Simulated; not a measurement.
# Ba2Bi2Se, PBE: a self-consistent calculation at fixed positions

Program: an electronic-structure code (development build), plane waves with its own PAW datasets. The cell is a crystal's, with a point defect. It was generated, and needn't be a real material.

## Input

Lengths are in Å, energies in eV and positions fractional. Keys for the starting density, mixing and convergence are left out.

```yaml
crystal:
  lattice:
    - [-3.64003, 7.14492, 3.666781]
    - [3.619891, 0.033396, 3.579849]
    - [3.646534, 3.572335, 0.006753]
  atoms:
    - { symbol: Ba, position: [0.989922, 0.923332, 0.059535] }
    - { symbol: Ba, position: [0.483974, 0.467204, 0.012354] }
    - { symbol: Bi, position: [0.276082, 0.774314, 0.492803] }
    - { symbol: Bi, position: [0.726311, 0.242433, 0.522404] }
    - { symbol: Se, position: [0.346859, 0.095855, 0.739357] }
kpoints:
  mp_grid: { grid: [2, 4, 4], shift: [0.5, 0.5, 0.5] }
magnetization:
  spin_polarized: false
scf:
  occupations: { method: fermi_dirac }
  lower_state_search: "off"
hamiltonian:
  pseudopotentials: { kind: paw }
  xc: pbe
basis:
  ecutwfc: 420
```

## Result

- Free energy: -42164.0937 eV per cell, -8432.8187 eV per atom (its zero depends on the PAW datasets)
- Energy extrapolated to zero smearing: -42164.0232 eV per cell
- Valence electrons: 66
- k-points at the start of the run: 16
- Spin: not polarised

Electrons near each atom are the smooth valence density's integral over a sphere (radii in Å: Ba 1.40, Bi 1.40, Se 1.40). The spheres may overlap, only waves up to 11 Å⁻¹ are summed, and the values aren't ionic charges.

| Atom | Electrons |
|---|---|
| Ba 1 | 7.38 |
| Ba 2 | 7.47 |
| Bi 3 | 12.93 |
| Bi 4 | 12.89 |
| Se 5 | 15.12 |

Long-wave Fourier components of the smooth valence density, as its integral over the cell times exp(-iG·r), in electrons:

| h k l | d, Å | Re | Im |
|---|---|---|---|
| 1 0 0 | 8.367 | -12.9 | -12.6 |
| 0 1 1 | 4.374 | 6.49 | 11.2 |
| 0 1 0 | 4.309 | 12.4 | -6.12 |
| 1 0 1 | 4.303 | 12.3 | -8.68 |
| 2 0 0 | 4.184 | -13.8 | 14.1 |
| 1 1 1 | 4.169 | -4.66 | -7.34 |
| 0 0 1 | 4.157 | -11.3 | 11.5 |
| 1 -1 0 | 4.117 | -10.6 | -16.5 |
| 1 -1 -1 | 3.638 | 15.8 | 2.33 |
| 1 1 0 | 3.598 | 15.0 | -1.72 |
| 2 0 1 | 3.564 | 16.0 | -6.66 |
| 1 0 -1 | 3.328 | -5.10 | 8.30 |
| 2 1 1 | 3.308 | -5.90 | 1.05 |
| 2 -1 0 | 3.284 | -6.08 | 5.29 |

This state isn't known to be the ground state.
